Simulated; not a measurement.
# Rb2KF6V, a composed functional: a self-consistent calculation at fixed positions

Program: an electronic-structure code (development build), plane waves with its own PAW datasets. The cell is strained, with displaced atoms. It was generated, and needn't be a real material.

## Input

Lengths are in Å, energies in eV and positions fractional. Keys for the starting density, mixing and convergence are left out.

```yaml
crystal:
  lattice:
    - [-0.038296, 4.418134, 4.44939]
    - [4.346757, 0.00382, 4.407274]
    - [4.337784, 4.367045, 0.012793]
  atoms:
    - { symbol: Rb, position: [0.252021, 0.241196, 0.253864] }
    - { symbol: Rb, position: [0.748252, 0.746823, 0.750937] }
    - { symbol: K, position: [0.486802, 0.498875, 0.497735] }
    - { symbol: F, position: [0.776166, 0.216949, 0.221895] }
    - { symbol: F, position: [0.223423, 0.772123, 0.225065] }
    - { symbol: F, position: [0.219884, 0.775966, 0.779625] }
    - { symbol: F, position: [0.770898, 0.224387, 0.773597] }
    - { symbol: F, position: [0.214964, 0.225771, 0.775936] }
    - { symbol: F, position: [0.775719, 0.777913, 0.223074] }
    - { symbol: V, position: [0.011646, 0.993481, 0.993294] }
kpoints:
  mp_grid: { grid: [4, 4, 4], shift: [0.5, 0.5, 0.5] }
magnetization:
  spin_polarized: false
scf:
  occupations: { method: methfessel_paxton, width: 0.1851 }
  lower_state_search: "off"
hamiltonian:
  pseudopotentials: { kind: paw }
  xc: { exchange: { rpw86: 0.6, b88: 0.4 }, correlation: lda }
basis:
  ecutwfc: 420
```

## Result

- Free energy: -16142.7533 eV per cell, -1614.2753 eV per atom (its zero depends on the PAW datasets)
- Energy extrapolated to zero smearing: -16142.7209 eV per cell
- Valence electrons: 82
- k-points at the start of the run: 32
- Spin: not polarised

Electrons near each atom are the smooth valence density's integral over a sphere (radii in Å: Rb 1.40, K 1.40, F 0.96, V 1.40). The spheres may overlap, only waves up to 11 Å⁻¹ are summed, and the values aren't ionic charges.

| Atom | Electrons |
|---|---|
| Rb 1 | 7.45 |
| Rb 2 | 7.45 |
| K 3 | 8.00 |
| F 4 | 6.74 |
| F 5 | 6.75 |
| F 6 | 6.76 |
| F 7 | 6.72 |
| F 8 | 6.75 |
| F 9 | 6.73 |
| V 10 | 12.87 |

Long-wave Fourier components of the smooth valence density, as its integral over the cell times exp(-iG·r), in electrons:

| h k l | d, Å | Re | Im |
|---|---|---|---|
| 1 0 0 | 5.121 | 10.1 | -1.14 |
| 1 1 1 | 5.061 | 10.5 | -0.41 |
| 0 1 0 | 5.056 | 10.3 | 0.41 |
| 0 0 1 | 5.042 | 9.91 | 0.32 |
| 1 1 0 | 4.422 | 18.2 | 0.43 |
| 1 0 1 | 4.390 | 18.0 | 0.76 |
| 0 1 1 | 4.361 | 18.3 | 0.57 |
| 2 1 1 | 3.135 | 12.4 | 0.03 |
| 1 0 -1 | 3.115 | 12.5 | -0.79 |
| 1 -1 0 | 3.111 | 12.3 | -0.40 |
| 0 1 -1 | 3.096 | 12.1 | 0.80 |
| 1 2 1 | 3.095 | 12.5 | 1.38 |
| 1 1 2 | 3.078 | 12.2 | 0.71 |
| 2 1 0 | 2.678 | 0.98 | -1.70 |

This state isn't known to be the ground state.
